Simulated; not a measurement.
# O6Ba2B2Ca, a composed functional: a self-consistent calculation at fixed positions

Program: an electronic-structure code (development build), plane waves with its own PAW datasets. The cell is a slab in vacuum. It was generated, and needn't be a real material.

## Input

Lengths are in Å, energies in eV and positions fractional. Keys for the starting density, mixing and convergence are left out.

```yaml
crystal:
  lattice:
    - [6.611334, 0.0, 0.0]
    - [-2.50807, -5.153009, 0.0]
    - [0.0, 0.0, 11.721048]
  atoms:
    - { symbol: O, position: [0.896817, 0.217076, 0.145023] }
    - { symbol: O, position: [0.36182, 0.300935, 0.321874] }
    - { symbol: Ba, position: [0.379364, 0.609126, 0.127341] }
    - { symbol: Ba, position: [0.862436, 0.89308, 0.355089] }
    - { symbol: O, position: [0.804486, 0.600862, 0.155863] }
    - { symbol: O, position: [0.354504, 0.088469, 0.146038] }
    - { symbol: O, position: [0.455355, 0.916091, 0.318832] }
    - { symbol: O, position: [0.895804, 0.426106, 0.335476] }
    - { symbol: B, position: [0.884088, 0.416371, 0.212447] }
    - { symbol: B, position: [0.378189, 0.090302, 0.261208] }
    - { symbol: Ca, position: [0.028366, 0.94684, 0.046176] }
kpoints:
  mp_grid: { grid: [3, 4, 1], shift: [0.5, 0.0, 0.0] }
magnetization:
  spin_polarized: false
scf:
  occupations: { method: fermi_dirac }
  lower_state_search: "off"
hamiltonian:
  pseudopotentials: { kind: paw }
  xc: { exchange: r2scan, correlation: pbe }
basis:
  ecutwfc: 500
```

## Result

- Free energy: -17484.4466 eV per cell, -1589.4951 eV per atom (its zero depends on the PAW datasets)
- Energy extrapolated to zero smearing: -17484.4101 eV per cell
- Valence electrons: 72
- k-points at the start of the run: 7
- Spin: not polarised

Electrons near each atom are the smooth valence density's integral over a sphere (radii in Å: O 0.95, Ba 1.40, B 1.15, Ca 1.40). The spheres may overlap, only waves up to 11 Å⁻¹ are summed, and the values aren't ionic charges.

| Atom | Electrons |
|---|---|
| O 1 | 5.80 |
| O 2 | 5.73 |
| Ba 3 | 7.33 |
| Ba 4 | 7.29 |
| O 5 | 5.76 |
| O 6 | 5.90 |
| O 7 | 5.74 |
| O 8 | 5.75 |
| B 9 | 4.38 |
| B 10 | 4.82 |
| Ca 11 | 8.49 |

Long-wave Fourier components of the smooth valence density, as the integral over the cell of the density times exp(-iG·r), in electrons:

| h k l | d, Å | Re | Im |
|---|---|---|---|
| 0 0 1 | 11.721 | 12.3 | -52.7 |
| 1 0 0 | 5.945 | 5.57 | 0.80 |
| 0 0 2 | 5.861 | -14.7 | -7.91 |
| 1 0 1 | 5.302 | 6.54 | -4.01 |
| 1 0 -1 | 5.302 | 3.79 | -3.60 |
| 1 -1 0 | 5.172 | 4.00 | -6.19 |
| 0 1 0 | 5.153 | 6.50 | -1.97 |
| 1 -1 1 | 4.732 | 0.27 | -1.34 |
| 1 -1 -1 | 4.732 | 8.98 | -3.41 |
| 0 1 1 | 4.717 | -1.28 | -0.24 |
| 0 1 -1 | 4.717 | 6.23 | 3.46 |
| 1 0 2 | 4.173 | 5.00 | -4.25 |
| 1 0 -2 | 4.173 | 10.1 | 1.38 |
| 0 0 3 | 3.907 | 5.35 | -11.3 |

This state isn't known to be the ground state.
